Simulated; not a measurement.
# KAuF6, PBE: a self-consistent calculation at fixed positions

Program: an electronic-structure code (development build), plane waves with its own PAW datasets. The cell is a slab in vacuum. It was generated, and needn't be a real material.

## Input

Lengths are in Å, energies in eV and positions fractional. Keys for the starting density, mixing and convergence are left out.

```yaml
crystal:
  lattice:
    - [5.008729, 0.0, 0.0]
    - [-0.728684, 5.024517, 0.0]
    - [0.0, 0.0, 11.927633]
  atoms:
    - { symbol: K, position: [0.432009, 0.436378, 0.141351] }
    - { symbol: Au, position: [0.838207, 0.867629, 0.334537] }
    - { symbol: F, position: [0.904245, 0.292062, 0.034001] }
    - { symbol: F, position: [0.299702, 0.976778, 0.060223] }
    - { symbol: F, position: [0.113918, 0.131197, 0.326327] }
    - { symbol: F, position: [0.556366, 0.917749, 0.217528] }
    - { symbol: F, position: [0.994235, 0.63294, 0.222777] }
    - { symbol: F, position: [0.54352, 0.544602, 0.378054] }
kpoints:
  mp_grid: { grid: [4, 4, 1], shift: [0.0, 0.0, 0.0] }
magnetization:
  spin_polarized: false
scf:
  occupations: { method: fermi_dirac }
  lower_state_search: "off"
hamiltonian:
  pseudopotentials: { kind: paw }
  xc: pbe
basis:
  ecutwfc: 420
```

## Result

- Free energy: -19527.1912 eV per cell, -2440.8989 eV per atom (its zero depends on the PAW datasets)
- Energy extrapolated to zero smearing: -19527.0222 eV per cell
- Valence electrons: 70
- k-points at the start of the run: 10
- Spin: not polarised

Electrons near each atom are the smooth valence density's integral over a sphere (radii in Å: K 1.40, Au 1.40, F 0.96). The spheres may overlap, only waves up to 11 Å⁻¹ are summed, and the values aren't ionic charges.

| Atom | Electrons |
|---|---|
| K 1 | 7.82 |
| Au 2 | 18.06 |
| F 3 | 6.40 |
| F 4 | 6.40 |
| F 5 | 6.73 |
| F 6 | 6.57 |
| F 7 | 6.57 |
| F 8 | 6.58 |

Long-wave Fourier components of the smooth valence density, as its integral over the cell times exp(-iG·r), in electrons:

| h k l | d, Å | Re | Im |
|---|---|---|---|
| 0 0 1 | 11.928 | 3.90 | -50.7 |
| 0 0 2 | 5.964 | -14.4 | 6.84 |
| 0 1 0 | 5.024 | 7.95 | 8.38 |
| 1 0 0 | 4.957 | 4.06 | 7.63 |
| 0 1 1 | 4.630 | 9.51 | -16.5 |
| 0 1 -1 | 4.630 | -13.1 | -3.52 |
| 1 0 1 | 4.577 | 4.83 | -11.8 |
| 1 0 -1 | 4.577 | -9.43 | -6.24 |
| 0 0 3 | 3.976 | 19.4 | -5.74 |
| 0 1 2 | 3.843 | -12.3 | -6.59 |
| 0 1 -2 | 3.843 | 4.31 | -20.2 |
| 1 -1 0 | 3.813 | 16.4 | 1.83 |
| 1 0 2 | 3.812 | -15.0 | 2.99 |
| 1 0 -2 | 3.812 | 10.0 | -14.9 |

This state isn't known to be the ground state.
